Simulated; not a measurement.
# Mg4Er2, PBE: a self-consistent calculation at fixed positions

Program: an electronic-structure code (development build), plane waves with its own PAW datasets. The cell is a known structure type with other elements put in, at an estimated volume. It was generated, and needn't be a real material.

## Input

Lengths are in Å, energies in eV and positions fractional. Keys for the starting density, mixing and convergence are left out.

```yaml
crystal:
  lattice:
    - [0.0, 4.235795, 4.235795]
    - [4.235795, 0.0, 4.235795]
    - [4.235795, 4.235795, 0.0]
  atoms:
    - { symbol: Mg, position: [0.625, 0.625, 0.625] }
    - { symbol: Mg, position: [0.125, 0.625, 0.625] }
    - { symbol: Mg, position: [0.625, 0.625, 0.125] }
    - { symbol: Mg, position: [0.625, 0.125, 0.625] }
    - { symbol: Er, position: [0.0, 0.0, 0.0] }
    - { symbol: Er, position: [0.25, 0.25, 0.25] }
kpoints:
  mp_grid: { grid: [4, 4, 4], shift: [0.0, 0.0, 0.0] }
magnetization:
  spin_polarized: false
scf:
  occupations: { method: fermi_dirac }
  lower_state_search: "off"
hamiltonian:
  pseudopotentials: { kind: paw }
  xc: pbe
basis:
  ecutwfc: 420
```

## Result

- Free energy: -31868.1669 eV per cell, -5311.3612 eV per atom (its zero depends on the PAW datasets)
- Energy extrapolated to zero smearing: -31867.5839 eV per cell
- Valence electrons: 84
- k-points at the start of the run: 8
- Spin: not polarised

Electrons near each atom are the smooth valence density's integral over a sphere (radii in Å: Mg 1.40, Er 1.40). The spheres may overlap, only waves up to 11 Å⁻¹ are summed, and the values aren't ionic charges.

| Atom | Electrons |
|---|---|
| Mg 1 | 8.97 |
| Mg 2 | 8.97 |
| Mg 3 | 8.97 |
| Mg 4 | 8.97 |
| Er 5 | 19.95 |
| Er 6 | 19.95 |

Long-wave Fourier components of the smooth valence density, as its integral over the cell times exp(-iG·r), in electrons:

| h k l | d, Å | Re | Im |
|---|---|---|---|
| 0 0 1 | 4.891 | 6.25 | -6.25 |
| 0 1 0 | 4.891 | 6.25 | -6.25 |
| 1 0 0 | 4.891 | 6.25 | -6.25 |
| 1 1 1 | 4.891 | 6.25 | 6.25 |
| 0 1 -1 | 2.995 | 29.0 | 0.00 |
| 1 0 -1 | 2.995 | 29.0 | 0.00 |
| 1 1 2 | 2.995 | 29.0 | 0.00 |
| 1 2 1 | 2.995 | 29.0 | 0.00 |
| 1 -1 0 | 2.995 | 29.0 | 0.00 |
| 2 1 1 | 2.995 | 29.0 | 0.00 |
| 0 1 2 | 2.554 | 22.3 | 22.3 |
| 0 2 1 | 2.554 | 22.3 | 22.3 |
| 1 0 2 | 2.554 | 22.3 | 22.3 |
| 1 1 -1 | 2.554 | 22.3 | -22.3 |

This state isn't known to be the ground state.
